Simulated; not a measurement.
# Rh2YGe2, PBE with spin-orbit coupling: a self-consistent calculation at fixed positions

Program: an electronic-structure code (development build), plane waves with its own PAW datasets. The cell is a known structure type with other elements put in, then strained and with its atoms displaced. It was generated, and needn't be a real material.

## Input

Lengths are in Å, energies in eV and positions fractional. Keys for the starting density, mixing and convergence are left out.

```yaml
crystal:
  lattice:
    - [0.042541, 4.017502, -0.04288]
    - [4.122526, 0.042541, 0.015827]
    - [2.063059, 2.082782, -4.944341]
  atoms:
    - { symbol: Rh, position: [0.737001, 0.166884, 0.553153], spin: 1, spin_axis: [0.35891, 0.36234, -0.86017] }
    - { symbol: Rh, position: [0.209924, 0.741565, 0.483454], spin: 1, spin_axis: [0.35891, 0.36234, -0.86017] }
    - { symbol: "Y", position: [0.947591, 0.962047, 0.065986] }
    - { symbol: Ge, position: [0.324976, 0.300877, 0.283264] }
    - { symbol: Ge, position: [0.619321, 0.607821, 0.754808] }
kpoints:
  mp_grid: { grid: [5, 5, 4], shift: [0.0, 0.0, 0.0] }
magnetization:
  noncollinear: true
  spin_orbit: true
scf:
  occupations: { method: fermi_dirac }
hamiltonian:
  pseudopotentials: { kind: paw_fr }
  xc: pbe
basis:
  ecutwfc: 420
```

## Result

- Free energy: -25250.9506 eV per cell, -5050.1901 eV per atom (its zero depends on the PAW datasets)
- Energy extrapolated to zero smearing: -25250.9075 eV per cell
- Valence electrons: 73
- k-points at the start of the run: 100
- Spin: spinor wavefunctions, with every site's spin moment under 0.01 μB

Electrons near each atom are the smooth valence density's integral over a sphere (radii in Å: Rh 1.40, Y 1.40, Ge 1.40). The spheres may overlap, only waves up to 11 Å⁻¹ are summed, and the values aren't ionic charges.

| Atom | Electrons |
|---|---|
| Rh 1 | 16.89 |
| Rh 2 | 16.93 |
| Y 3 | 8.95 |
| Ge 4 | 13.93 |
| Ge 5 | 13.83 |

Long-wave Fourier components of the smooth valence density, as its integral over the cell times exp(-iG·r), in electrons:

| h k l | d, Å | Re | Im |
|---|---|---|---|
| 0 0 1 | 4.930 | -22.3 | 0.19 |
| 0 1 0 | 3.814 | 0.28 | -0.27 |
| 0 1 1 | 3.792 | -10.3 | -4.04 |
| 1 0 1 | 3.748 | -17.1 | -1.85 |
| 1 0 0 | 3.692 | -4.54 | 0.19 |
| 1 1 1 | 2.907 | 2.71 | 0.01 |
| 1 -1 0 | 2.847 | 4.15 | 0.71 |
| 0 1 -1 | 2.580 | 9.96 | 5.49 |
| 1 0 2 | 2.571 | 25.9 | -3.45 |
| 0 1 2 | 2.559 | 12.2 | -2.01 |
| 1 0 -1 | 2.517 | 19.4 | 7.76 |
| 1 1 2 | 2.515 | 23.2 | 3.33 |
| 1 1 0 | 2.494 | 14.5 | 7.57 |
| 1 -1 1 | 2.488 | 16.5 | -4.35 |

This state isn't known to be the ground state.
